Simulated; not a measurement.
# H, a composed functional: a self-consistent calculation at fixed positions

Program: an electronic-structure code (development build), plane waves with its own PAW datasets. The system is an isolated atom, molecule or cluster in a periodic box.

## Input

Lengths are in Å, energies in eV and positions fractional. Keys for the starting density, mixing and convergence are left out.

```yaml
crystal:
  lattice:
    - [7.043844, 0.0, 0.0]
    - [0.0, 7.043844, 0.0]
    - [0.0, 0.0, 7.043844]
  atoms:
    - { symbol: H, position: [0.5, 0.5, 0.5], spin: 1.0 }
kpoints:
  mp_grid: { grid: [1, 1, 1], shift: [0.0, 0.0, 0.0] }
magnetization:
  spin_polarized: true
scf:
  occupations: { method: fermi_dirac }
hamiltonian:
  pseudopotentials: { kind: paw }
  xc: { exchange: r2scan, correlation: pbe }
basis:
  ecutwfc: 500
```

## Result

- Free energy: -13.7720 eV per cell, -13.7720 eV per atom (its zero depends on the PAW datasets)
- Energy extrapolated to zero smearing: -13.7720 eV per cell
- Valence electrons: 1
- k-points at the start of the run: 1
- Spin: collinear
- Total spin moment of the cell: about 1.0 μB

Electrons near each atom are the smooth valence density's integral over a sphere (radii in Å: H 0.66). The spheres may overlap, only waves up to 11 Å⁻¹ are summed, and the values aren't ionic charges. The spin moments are the program's own, from other spheres that don't overlap.

| Atom | Electrons | Spin moment, μB |
|---|---|---|
| H 1 | 0.45 | 1.00 |

Long-wave Fourier components of the smooth valence density, as its integral over the cell times exp(-iG·r), in electrons:

| h k l | d, Å | Re | Im |
|---|---|---|---|
| 0 0 1 | 7.044 | -0.90 | 0.00 |
| 0 1 0 | 7.044 | -0.90 | 0.00 |
| 1 0 0 | 7.044 | -0.90 | 0.00 |
| 0 1 1 | 4.981 | 0.81 | 0.00 |
| 0 1 -1 | 4.981 | 0.81 | 0.00 |
| 1 0 1 | 4.981 | 0.81 | 0.00 |
| 1 0 -1 | 4.981 | 0.81 | 0.00 |
| 1 1 0 | 4.981 | 0.81 | 0.00 |
| 1 -1 0 | 4.981 | 0.81 | 0.00 |
| 1 1 1 | 4.067 | -0.73 | 0.00 |
| 1 1 -1 | 4.067 | -0.73 | 0.00 |
| 1 -1 1 | 4.067 | -0.73 | 0.00 |
| 1 -1 -1 | 4.067 | -0.73 | 0.00 |
| 0 0 2 | 3.522 | 0.67 | 0.00 |

This state isn't known to be the ground state.
